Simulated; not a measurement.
# Na2N2O6, a composed functional: a self-consistent calculation at fixed positions

Program: an electronic-structure code (development build), plane waves with its own PAW datasets. The cell is a known structure type with other elements put in, at an estimated volume, with no exact symmetry. It was generated, and needn't be a real material.

## Input

Lengths are in Å, energies in eV and positions fractional. Keys for the starting density, mixing and convergence are left out.

```yaml
crystal:
  lattice:
    - [5.12633941, -0.05575144, -0.04389433]
    - [-2.61145208, 4.28741206, -0.05931831]
    - [-2.62780404, 1.34394816, 5.5268808]
  atoms:
    - { symbol: Na, position: [0.004046, 0.994045, 0.016903] }
    - { symbol: Na, position: [0.518631, 0.472004, 0.50731] }
    - { symbol: "N", position: [0.275333, 0.782399, 0.750996] }
    - { symbol: "N", position: [0.756211, 0.254192, 0.244173] }
    - { symbol: O, position: [0.49699, 0.762417, 0.754595] }
    - { symbol: O, position: [0.268402, 0.013829, 0.767595] }
    - { symbol: O, position: [0.000777, 0.48689, 0.769494] }
    - { symbol: O, position: [0.512244, 0.242377, 0.258136] }
    - { symbol: O, position: [0.759383, 0.010642, 0.254187] }
    - { symbol: O, position: [0.99733, 0.469344, 0.246276] }
kpoints:
  mp_grid: { grid: [4, 4, 3], shift: [0.5, 0.5, 0.5] }
magnetization:
  spin_polarized: false
scf:
  occupations: { method: gaussian, width: 0.0325 }
  lower_state_search: "off"
hamiltonian:
  pseudopotentials: { kind: paw }
  xc: { exchange: r2scan, correlation: pbesol }
basis:
  ecutwfc: 500
```

## Result

- Free energy: -7164.5126 eV per cell, -716.4513 eV per atom (its zero depends on the PAW datasets)
- Energy extrapolated to zero smearing: -7164.5126 eV per cell
- Valence electrons: 64
- k-points at the start of the run: 24
- Spin: not polarised

Electrons near each atom are the smooth valence density's integral over a sphere (radii in Å: Na 1.40, N 1.02, O 0.95). The spheres may overlap, only waves up to 11 Å⁻¹ are summed, and the values aren't ionic charges.

| Atom | Electrons |
|---|---|
| Na 1 | 8.37 |
| Na 2 | 8.37 |
| N 3 | 6.67 |
| N 4 | 7.41 |
| O 5 | 6.16 |
| O 6 | 6.07 |
| O 7 | 5.77 |
| O 8 | 6.05 |
| O 9 | 6.17 |
| O 10 | 6.34 |

Long-wave Fourier components of the smooth valence density, as its integral over the cell times exp(-iG·r), in electrons:

| h k l | d, Å | Re | Im |
|---|---|---|---|
| 0 0 1 | 5.528 | 1.30 | -0.57 |
| 1 -1 -1 | 4.280 | -1.41 | 2.01 |
| 1 0 0 | 4.170 | -0.58 | 1.13 |
| 0 1 0 | 4.161 | 1.41 | -3.36 |
| 1 -1 0 | 3.918 | -3.99 | -1.33 |
| 1 0 -1 | 3.906 | -2.10 | 0.90 |
| 0 1 1 | 3.729 | -2.91 | 1.33 |
| 0 1 -1 | 3.028 | 27.9 | 1.94 |
| 1 -1 -2 | 3.022 | 27.9 | -0.73 |
| 1 0 1 | 2.950 | 28.7 | -3.82 |
| 0 0 2 | 2.764 | -17.8 | 0.49 |
| 1 0 -2 | 2.682 | -0.37 | 0.86 |
| 1 -1 1 | 2.662 | 0.16 | 0.93 |
| 0 1 2 | 2.569 | -1.01 | 0.46 |

This state isn't known to be the ground state.
